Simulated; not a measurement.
# Lu2Se2F4, LDA: a self-consistent calculation at fixed positions

Program: an electronic-structure code (development build), plane waves with its own PAW datasets. The cell is a known structure type with other elements put in, at an estimated volume. It was generated, and needn't be a real material.

## Input

Lengths are in Å, energies in eV and positions fractional. Keys for the starting density, mixing and convergence are left out.

```yaml
crystal:
  lattice:
    - [3.577937, 0.0, 0.0]
    - [1.788969, -10.505567, 0.0]
    - [0.0, 0.0, -3.579619]
  atoms:
    - { symbol: Lu, position: [0.17718, 0.64564, 0.75] }
    - { symbol: Lu, position: [0.82282, 0.35436, 0.25] }
    - { symbol: Se, position: [0.29623, 0.40754, 0.75] }
    - { symbol: Se, position: [0.70377, 0.59246, 0.25] }
    - { symbol: F, position: [0.92738, 0.14524, 0.75] }
    - { symbol: F, position: [0.07262, 0.85476, 0.25] }
    - { symbol: F, position: [0.57285, 0.8543, 0.75] }
    - { symbol: F, position: [0.42715, 0.1457, 0.25] }
kpoints:
  mp_grid: { grid: [5, 2, 5], shift: [0.5, 0.0, 0.5] }
magnetization:
  spin_polarized: false
scf:
  occupations: { method: fermi_dirac }
  lower_state_search: "off"
hamiltonian:
  pseudopotentials: { kind: paw }
  xc: lda
basis:
  ecutwfc: 420
```

## Result

- Free energy: -42925.6452 eV per cell, -5365.7056 eV per atom (its zero depends on the PAW datasets)
- Energy extrapolated to zero smearing: -42925.5139 eV per cell
- Valence electrons: 110
- k-points at the start of the run: 18
- Spin: not polarised

Electrons near each atom are the smooth valence density's integral over a sphere (radii in Å: Lu 1.40, Se 1.40, F 0.96). The spheres may overlap, only waves up to 11 Å⁻¹ are summed, and the values aren't ionic charges.

| Atom | Electrons |
|---|---|
| Lu 1 | 23.16 |
| Lu 2 | 23.16 |
| Se 3 | 15.63 |
| Se 4 | 15.63 |
| F 5 | 6.39 |
| F 6 | 6.39 |
| F 7 | 6.39 |
| F 8 | 6.39 |

Long-wave Fourier components of the smooth valence density, as its integral over the cell times exp(-iG·r), in electrons:

| h k l | d, Å | Re | Im |
|---|---|---|---|
| 0 1 0 | 10.506 | -38.0 | 0.00 |
| 0 2 0 | 5.253 | -6.19 | 0.00 |
| 1 0 0 | 3.527 | 9.56 | 0.00 |
| 1 1 0 | 3.527 | 9.56 | 0.00 |
| 0 3 0 | 3.502 | 17.1 | 0.00 |
| 0 1 1 | 3.388 | -16.1 | 0.00 |
| 0 1 -1 | 3.388 | 16.1 | 0.00 |
| 1 2 0 | 3.186 | -17.4 | 0.00 |
| 1 -1 0 | 3.186 | -17.4 | 0.00 |
| 0 2 1 | 2.958 | 13.1 | 0.00 |
| 0 2 -1 | 2.958 | -13.1 | 0.00 |
| 1 3 0 | 2.724 | 4.25 | 0.00 |
| 1 -2 0 | 2.724 | 4.25 | 0.00 |
| 0 4 0 | 2.626 | -58.3 | 0.00 |

This state isn't known to be the ground state.
